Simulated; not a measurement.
# Ag4S8Al4, r2SCAN: a self-consistent calculation at fixed positions

Program: an electronic-structure code (development build), plane waves with its own PAW datasets. The cell is a slab in vacuum. It was generated, and needn't be a real material.

## Input

Lengths are in Å, energies in eV and positions fractional. Keys for the starting density, mixing and convergence are left out.

```yaml
crystal:
  lattice:
    - [5.70463, 0.0, 0.0]
    - [-0.116446, 5.677038, 0.0]
    - [0.0, 0.0, 20.239782]
  atoms:
    - { symbol: Ag, position: [0.086669, 0.022721, 0.036287] }
    - { symbol: Ag, position: [0.565123, 0.537592, 0.283141] }
    - { symbol: Ag, position: [0.078578, 0.546984, 0.169758] }
    - { symbol: Ag, position: [0.629523, 0.988514, 0.417147] }
    - { symbol: S, position: [0.877678, 0.800667, 0.226293] }
    - { symbol: S, position: [0.414563, 0.253835, 0.471775] }
    - { symbol: S, position: [0.817006, 0.320979, 0.08889] }
    - { symbol: S, position: [0.353306, 0.778012, 0.34954] }
    - { symbol: S, position: [0.32327, 0.229775, 0.232732] }
    - { symbol: S, position: [0.935087, 0.712086, 0.488272] }
    - { symbol: S, position: [0.317193, 0.826585, 0.101091] }
    - { symbol: S, position: [0.91302, 0.275035, 0.357125] }
    - { symbol: Al, position: [0.567682, 0.543193, 0.033906] }
    - { symbol: Al, position: [0.109344, 0.016763, 0.293262] }
    - { symbol: Al, position: [0.576267, 0.034246, 0.162058] }
    - { symbol: Al, position: [0.128269, 0.508603, 0.423288] }
kpoints:
  mp_grid: { grid: [3, 3, 1], shift: [0.0, 0.5, 0.0] }
magnetization:
  spin_polarized: false
scf:
  occupations: { method: fermi_dirac, width: 0.0638 }
  lower_state_search: "off"
hamiltonian:
  pseudopotentials: { kind: paw }
  xc: r2scan
basis:
  ecutwfc: 500
```

## Result

- Free energy: -39828.1015 eV per cell, -2489.2563 eV per atom (its zero depends on the PAW datasets)
- Energy extrapolated to zero smearing: -39828.0301 eV per cell
- Valence electrons: 136
- k-points at the start of the run: 5
- Spin: not polarised

Electrons near each atom are the smooth valence density's integral over a sphere (radii in Å: Ag 1.40, S 1.32, Al 1.40). The spheres may overlap, only waves up to 11 Å⁻¹ are summed, and the values aren't ionic charges.

| Atom | Electrons |
|---|---|
| Ag 1 | 18.10 |
| Ag 2 | 18.17 |
| Ag 3 | 18.28 |
| Ag 4 | 18.14 |
| S 5 | 5.61 |
| S 6 | 5.22 |
| S 7 | 5.43 |
| S 8 | 5.58 |
| S 9 | 5.60 |
| S 10 | 5.26 |
| S 11 | 5.63 |
| S 12 | 5.47 |
| Al 13 | 1.89 |
| Al 14 | 2.66 |
| Al 15 | 2.02 |
| Al 16 | 2.44 |

Long-wave Fourier components of the smooth valence density, as its integral over the cell times exp(-iG·r), in electrons:

| h k l | d, Å | Re | Im |
|---|---|---|---|
| 0 0 1 | 20.240 | 0.48 | -84.7 |
| 0 0 2 | 10.120 | 0.74 | 0.00 |
| 0 0 3 | 6.747 | 0.93 | -23.0 |
| 1 0 0 | 5.703 | 4.41 | -1.51 |
| 0 1 0 | 5.677 | 1.88 | 7.23 |
| 1 0 1 | 5.490 | 29.2 | -17.4 |
| 1 0 -1 | 5.490 | 29.0 | -22.7 |
| 0 1 1 | 5.466 | 6.39 | 12.1 |
| 0 1 -1 | 5.466 | -8.26 | -14.9 |
| 0 0 4 | 5.060 | 7.61 | 1.92 |
| 1 0 2 | 4.969 | -8.01 | -31.5 |
| 1 0 -2 | 4.969 | 30.3 | 29.3 |
| 0 1 2 | 4.951 | 39.1 | 4.08 |
| 0 1 -2 | 4.951 | 35.5 | -18.6 |

This state isn't known to be the ground state.
